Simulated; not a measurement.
# Pb2CoTeO6, r2SCAN: a self-consistent calculation at fixed positions

Program: an electronic-structure code (development build), plane waves with its own PAW datasets. The cell is strained, with displaced atoms. It was generated, and needn't be a real material.

## Input

Lengths are in Å, energies in eV and positions fractional. Keys for the starting density, mixing and convergence are left out.

```yaml
crystal:
  lattice:
    - [-2.756033, 2.860855, 4.018359]
    - [2.844697, -2.824707, 4.055505]
    - [2.783229, 2.851903, -3.992791]
  atoms:
    - { symbol: Pb, position: [0.252874, 0.761949, 0.50508] }
    - { symbol: Pb, position: [0.753848, 0.253057, 0.500601] }
    - { symbol: Co, position: [0.012879, 0.997647, 0.009784] }
    - { symbol: Te, position: [0.491422, 0.498571, 0.98777] }
    - { symbol: O, position: [0.24859, 0.252326, 0.511607] }
    - { symbol: O, position: [0.25678, 0.730328, 0.988352] }
    - { symbol: O, position: [0.744451, 0.741567, 0.476914] }
    - { symbol: O, position: [0.731668, 0.260653, 0.993582] }
    - { symbol: O, position: [0.260888, 0.268123, 0.007768] }
    - { symbol: O, position: [0.730363, 0.732098, 0.980242] }
kpoints:
  mp_grid: { grid: [4, 4, 5], shift: [0.0, 0.0, 0.5] }
magnetization:
  spin_polarized: false
scf:
  occupations: { method: fermi_dirac, width: 0.0431 }
  lower_state_search: "off"
hamiltonian:
  pseudopotentials: { kind: paw }
  xc: r2scan
basis:
  ecutwfc: 500
```

## Result

- Free energy: -39374.2161 eV per cell, -3937.4216 eV per atom (its zero depends on the PAW datasets)
- Energy extrapolated to zero smearing: -39374.2110 eV per cell
- Valence electrons: 97
- k-points at the start of the run: 42
- Spin: not polarised

Electrons near each atom are the smooth valence density's integral over a sphere (radii in Å: Pb 1.40, Co 1.39, Te 1.40, O 0.95). The spheres may overlap, only waves up to 11 Å⁻¹ are summed, and the values aren't ionic charges.

| Atom | Electrons |
|---|---|
| Pb 1 | 11.73 |
| Pb 2 | 11.72 |
| Co 3 | 16.47 |
| Te 4 | 15.36 |
| O 5 | 5.77 |
| O 6 | 5.80 |
| O 7 | 5.71 |
| O 8 | 5.74 |
| O 9 | 5.74 |
| O 10 | 5.74 |

Long-wave Fourier components of the smooth valence density, as its integral over the cell times exp(-iG·r), in electrons:

| h k l | d, Å | Re | Im |
|---|---|---|---|
| 1 0 0 | 4.682 | 0.53 | -1.86 |
| 0 1 0 | 4.665 | 0.50 | 0.04 |
| 0 1 -1 | 4.644 | 0.30 | 1.94 |
| 1 0 -1 | 4.569 | 0.08 | 0.03 |
| 1 1 -1 | 4.036 | 16.7 | 0.97 |
| 0 0 1 | 4.028 | 16.6 | 0.93 |
| 1 -1 0 | 3.990 | 16.7 | -1.09 |
| 1 1 0 | 2.883 | 26.6 | -1.24 |
| 1 -1 1 | 2.856 | 26.1 | -1.06 |
| 0 2 -1 | 2.851 | 26.3 | -0.11 |
| 2 0 -1 | 2.824 | 26.1 | -1.51 |
| 1 1 -2 | 2.820 | 26.1 | -0.28 |
| 1 -1 -1 | 2.813 | 26.1 | 0.53 |
| 1 0 1 | 2.450 | 2.70 | -2.68 |

This state isn't known to be the ground state.
